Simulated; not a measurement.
# Mg2W2O8, PBE: a self-consistent calculation at fixed positions

Program: an electronic-structure code (development build), plane waves with its own PAW datasets. The cell matches entry 9013902 of the Crystallography Open Database, at 0.983 times its volume per atom.

## Input

Lengths are in Å, energies in eV and positions fractional. Keys for the starting density, mixing and convergence are left out.

```yaml
crystal:
  lattice:
    - [4.669807, 0.0, 0.0]
    - [0.0, 5.651302, 0.0]
    - [-0.07123, 0.0, 4.916901]
  atoms:
    - { symbol: Mg, position: [0.5, 0.6742, 0.25] }
    - { symbol: Mg, position: [0.5, 0.3258, 0.75] }
    - { symbol: W, position: [0.0, 0.1819, 0.25] }
    - { symbol: W, position: [0.0, 0.8181, 0.75] }
    - { symbol: O, position: [0.216, 0.107, 0.937] }
    - { symbol: O, position: [0.784, 0.107, 0.563] }
    - { symbol: O, position: [0.784, 0.893, 0.063] }
    - { symbol: O, position: [0.216, 0.893, 0.437] }
    - { symbol: O, position: [0.256, 0.3766, 0.397] }
    - { symbol: O, position: [0.744, 0.3766, 0.103] }
    - { symbol: O, position: [0.744, 0.6234, 0.603] }
    - { symbol: O, position: [0.256, 0.6234, 0.897] }
kpoints:
  mp_grid: { grid: [4, 3, 4], shift: [0.5, 0.0, 0.5] }
magnetization:
  spin_polarized: false
scf:
  occupations: { method: fermi_dirac }
  lower_state_search: "off"
hamiltonian:
  pseudopotentials: { kind: paw }
  xc: pbe
basis:
  ecutwfc: 420
```

## Result

- Free energy: -29166.0287 eV per cell, -2430.5024 eV per atom (its zero depends on the PAW datasets)
- Energy extrapolated to zero smearing: -29166.0287 eV per cell
- Valence electrons: 96
- k-points at the start of the run: 16
- Spin: not polarised

Electrons near each atom are the smooth valence density's integral over a sphere (radii in Å: Mg 1.40, W 1.40, O 0.95). The spheres may overlap, only waves up to 11 Å⁻¹ are summed, and the values aren't ionic charges.

| Atom | Electrons |
|---|---|
| Mg 1 | 9.53 |
| Mg 2 | 9.53 |
| W 3 | 13.81 |
| W 4 | 13.81 |
| O 5 | 5.82 |
| O 6 | 5.82 |
| O 7 | 5.82 |
| O 8 | 5.82 |
| O 9 | 5.84 |
| O 10 | 5.84 |
| O 11 | 5.84 |
| O 12 | 5.84 |

Long-wave Fourier components of the smooth valence density, as its integral over the cell times exp(-iG·r), in electrons:

| h k l | d, Å | Re | Im |
|---|---|---|---|
| 0 1 0 | 5.651 | 2.79 | 0.00 |
| 1 0 0 | 4.669 | 7.41 | 0.00 |
| 0 1 1 | 3.709 | -5.73 | 0.00 |
| 0 1 -1 | 3.709 | 5.73 | 0.00 |
| 1 1 0 | 3.600 | 17.7 | 0.00 |
| 1 -1 0 | 3.600 | 17.7 | 0.00 |
| 1 1 -1 | 2.920 | 23.7 | 0.00 |
| 1 -1 -1 | 2.920 | -23.7 | 0.00 |
| 1 1 1 | 2.889 | -23.7 | 0.00 |
| 1 -1 1 | 2.889 | 23.7 | 0.00 |
| 0 2 0 | 2.826 | -12.6 | 0.00 |
| 0 0 2 | 2.458 | -8.96 | 0.00 |
| 0 2 1 | 2.450 | -3.84 | 0.00 |
| 0 2 -1 | 2.450 | 3.84 | 0.00 |

This state isn't known to be the ground state.
